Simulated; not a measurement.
# Rh6Ta2, PBE: a self-consistent calculation at fixed positions

Program: an electronic-structure code (development build), plane waves with its own PAW datasets. The cell is strained, with displaced atoms. It was generated, and needn't be a real material.

## Input

Lengths are in Å, energies in eV and positions fractional. Keys for the starting density, mixing and convergence are left out.

```yaml
crystal:
  lattice:
    - [7.800398, -0.002126, -0.024795]
    - [-0.001063, 3.939018, -0.045294]
    - [-0.012398, -0.045294, 3.956674]
  atoms:
    - { symbol: Rh, position: [0.002561, 0.50162, 0.495565] }
    - { symbol: Rh, position: [0.500296, 0.490198, 0.493065] }
    - { symbol: Rh, position: [0.251535, 0.997768, 0.503988] }
    - { symbol: Rh, position: [0.745581, 0.001478, 0.503239] }
    - { symbol: Rh, position: [0.251818, 0.491522, 0.001931] }
    - { symbol: Rh, position: [0.744136, 0.507975, 0.993268] }
    - { symbol: Ta, position: [0.000338, 0.007356, 0.99428] }
    - { symbol: Ta, position: [0.501874, 0.987043, 0.007345] }
kpoints:
  mp_grid: { grid: [3, 5, 5], shift: [0.0, 0.0, 0.0] }
magnetization:
  spin_polarized: false
scf:
  occupations: { method: fermi_dirac }
  lower_state_search: "off"
hamiltonian:
  pseudopotentials: { kind: paw }
  xc: pbe
basis:
  ecutwfc: 420
```

## Result

- Free energy: -58286.5718 eV per cell, -7285.8215 eV per atom (its zero depends on the PAW datasets)
- Energy extrapolated to zero smearing: -58286.4832 eV per cell
- Valence electrons: 128
- k-points at the start of the run: 38
- Spin: not polarised

Electrons near each atom are the smooth valence density's integral over a sphere (radii in Å: Rh 1.40, Ta 1.40). The spheres may overlap, only waves up to 11 Å⁻¹ are summed, and the values aren't ionic charges.

| Atom | Electrons |
|---|---|
| Rh 1 | 16.37 |
| Rh 2 | 16.42 |
| Rh 3 | 16.40 |
| Rh 4 | 16.40 |
| Rh 5 | 16.40 |
| Rh 6 | 16.41 |
| Ta 7 | 11.13 |
| Ta 8 | 11.21 |

Long-wave Fourier components of the smooth valence density, as its integral over the cell times exp(-iG·r), in electrons:

| h k l | d, Å | Re | Im |
|---|---|---|---|
| 1 0 0 | 7.800 | -1.36 | -0.13 |
| 0 0 1 | 3.956 | -8.82 | -0.04 |
| 0 1 0 | 3.938 | -8.79 | -0.34 |
| 2 0 0 | 3.900 | -8.76 | -1.82 |
| 1 0 -1 | 3.537 | 0.45 | -0.58 |
| 1 0 1 | 3.519 | -0.74 | 1.03 |
| 1 -1 0 | 3.517 | 1.09 | 0.38 |
| 1 1 0 | 3.515 | -0.86 | 0.11 |
| 0 1 -1 | 2.824 | -8.22 | -0.17 |
| 2 0 -1 | 2.786 | -8.18 | 1.58 |
| 2 -1 0 | 2.772 | -8.26 | 0.66 |
| 2 1 0 | 2.770 | -8.15 | 0.01 |
| 2 0 1 | 2.769 | -8.11 | -1.49 |
| 0 1 1 | 2.760 | -8.19 | 1.45 |

This state isn't known to be the ground state.
